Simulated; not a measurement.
# SrRh2As2, a composed functional: a self-consistent calculation at fixed positions

Program: an electronic-structure code (development build), plane waves with its own PAW datasets. The cell is a known structure type with other elements put in, at an estimated volume. It was generated, and needn't be a real material.

## Input

Lengths are in Å, energies in eV and positions fractional. Keys for the starting density, mixing and convergence are left out.

```yaml
crystal:
  lattice:
    - [0.0, 3.95476548, 0.0]
    - [3.95476548, 0.0, 0.0]
    - [1.97738325, 1.97738325, -6.61130094]
  atoms:
    - { symbol: Sr, position: [0.0, 0.0, 0.0] }
    - { symbol: Rh, position: [0.75, 0.25, 0.5] }
    - { symbol: Rh, position: [0.25, 0.75, 0.5] }
    - { symbol: As, position: [0.36, 0.36, 0.28] }
    - { symbol: As, position: [0.64, 0.64, 0.72] }
kpoints:
  mp_grid: { grid: [5, 5, 3], shift: [0.5, 0.5, 0.0] }
magnetization:
  spin_polarized: false
scf:
  occupations: { method: fermi_dirac }
  lower_state_search: "off"
hamiltonian:
  pseudopotentials: { kind: paw }
  xc: { exchange: pbe, correlation: pbe }
basis:
  ecutwfc: 420
```

## Result

- Free energy: -26066.1358 eV per cell, -5213.2272 eV per atom (its zero depends on the PAW datasets)
- Energy extrapolated to zero smearing: -26066.0987 eV per cell
- Valence electrons: 74
- k-points at the start of the run: 24
- Spin: not polarised

Electrons near each atom are the smooth valence density's integral over a sphere (radii in Å: Sr 1.40, Rh 1.40, As 1.40). The spheres may overlap, only waves up to 11 Å⁻¹ are summed, and the values aren't ionic charges.

| Atom | Electrons |
|---|---|
| Sr 1 | 8.02 |
| Rh 2 | 16.46 |
| Rh 3 | 16.46 |
| As 4 | 14.36 |
| As 5 | 14.36 |

Long-wave Fourier components of the smooth valence density, as its integral over the cell times exp(-iG·r), in electrons:

| h k l | d, Å | Re | Im |
|---|---|---|---|
| 0 0 1 | 6.611 | -27.7 | 0.00 |
| 0 1 1 | 3.789 | -8.81 | 0.00 |
| 1 0 1 | 3.789 | -8.81 | 0.00 |
| 0 1 0 | 3.789 | -8.81 | 0.00 |
| 1 0 0 | 3.789 | -8.81 | 0.00 |
| 0 0 2 | 3.306 | 8.24 | 0.00 |
| 0 1 2 | 2.943 | 21.8 | 0.00 |
| 0 1 -1 | 2.943 | 21.8 | 0.00 |
| 1 0 2 | 2.943 | 21.8 | 0.00 |
| 1 0 -1 | 2.943 | 21.8 | 0.00 |
| 1 1 1 | 2.796 | 3.25 | 0.00 |
| 1 -1 0 | 2.796 | 3.26 | 0.00 |
| 1 1 2 | 2.575 | 19.0 | 0.00 |
| 1 -1 1 | 2.575 | 19.0 | 0.00 |

This state isn't known to be the ground state.
